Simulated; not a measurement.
# Rh3Cr3As3, r2SCAN: a self-consistent calculation at fixed positions

Program: an electronic-structure code (development build), plane waves with its own PAW datasets. The cell matches entry 1008980 of the Crystallography Open Database, at 1.048 times its volume per atom.

## Input

Lengths are in Å, energies in eV and positions fractional. Keys for the starting density, mixing and convergence are left out.

```yaml
crystal:
  lattice:
    - [6.485158, 0.0, 0.0]
    - [-3.242579, 5.616316, 0.0]
    - [0.0, 0.0, 3.776914]
  atoms:
    - { symbol: Rh, position: [0.261, 0.0, 0.0] }
    - { symbol: Rh, position: [0.739, 0.739, 0.0] }
    - { symbol: Rh, position: [0.0, 0.261, 0.0] }
    - { symbol: Cr, position: [0.588, 0.0, 0.5] }
    - { symbol: Cr, position: [0.412, 0.412, 0.5] }
    - { symbol: Cr, position: [0.0, 0.588, 0.5] }
    - { symbol: As, position: [0.0, 0.0, 0.5] }
    - { symbol: As, position: [0.3333, 0.6667, 0.0] }
    - { symbol: As, position: [0.6667, 0.3333, 0.0] }
kpoints:
  mp_grid: { grid: [3, 3, 5], shift: [0.0, 0.0, 0.0] }
magnetization:
  spin_polarized: false
scf:
  occupations: { method: fermi_dirac }
  lower_state_search: "off"
hamiltonian:
  pseudopotentials: { kind: paw }
  xc: r2scan
basis:
  ecutwfc: 500
```

## Result

- Free energy: -43986.6827 eV per cell, -4887.4092 eV per atom (its zero depends on the PAW datasets)
- Energy extrapolated to zero smearing: -43986.4763 eV per cell
- Valence electrons: 138
- k-points at the start of the run: 12
- Spin: not polarised

Electrons near each atom are the smooth valence density's integral over a sphere (radii in Å: Rh 1.40, Cr 1.40, As 1.40). The spheres may overlap, only waves up to 11 Å⁻¹ are summed, and the values aren't ionic charges.

| Atom | Electrons |
|---|---|
| Rh 1 | 16.48 |
| Rh 2 | 16.48 |
| Rh 3 | 16.48 |
| Cr 4 | 13.10 |
| Cr 5 | 13.10 |
| Cr 6 | 13.10 |
| As 7 | 14.49 |
| As 8 | 14.49 |
| As 9 | 14.49 |

Long-wave Fourier components of the smooth valence density, as its integral over the cell times exp(-iG·r), in electrons:

| h k l | d, Å | Re | Im |
|---|---|---|---|
| 0 1 0 | 5.616 | 4.11 | 0.00 |
| 1 0 0 | 5.616 | 4.11 | 0.00 |
| 1 -1 0 | 5.616 | 4.09 | 0.00 |
| 0 0 1 | 3.777 | 17.2 | 0.00 |
| 1 1 0 | 3.243 | 6.30 | -5.29 |
| 2 -1 0 | 3.243 | 6.30 | 5.29 |
| 1 -2 0 | 3.243 | 6.30 | -5.29 |
| 0 1 1 | 3.134 | -4.36 | 0.00 |
| 0 1 -1 | 3.134 | -4.36 | 0.00 |
| 1 0 1 | 3.134 | -4.36 | 0.00 |
| 1 0 -1 | 3.134 | -4.36 | 0.00 |
| 1 -1 1 | 3.134 | -4.37 | 0.00 |
| 1 -1 -1 | 3.134 | -4.37 | 0.00 |
| 0 2 0 | 2.808 | 6.93 | 0.00 |

This state isn't known to be the ground state.
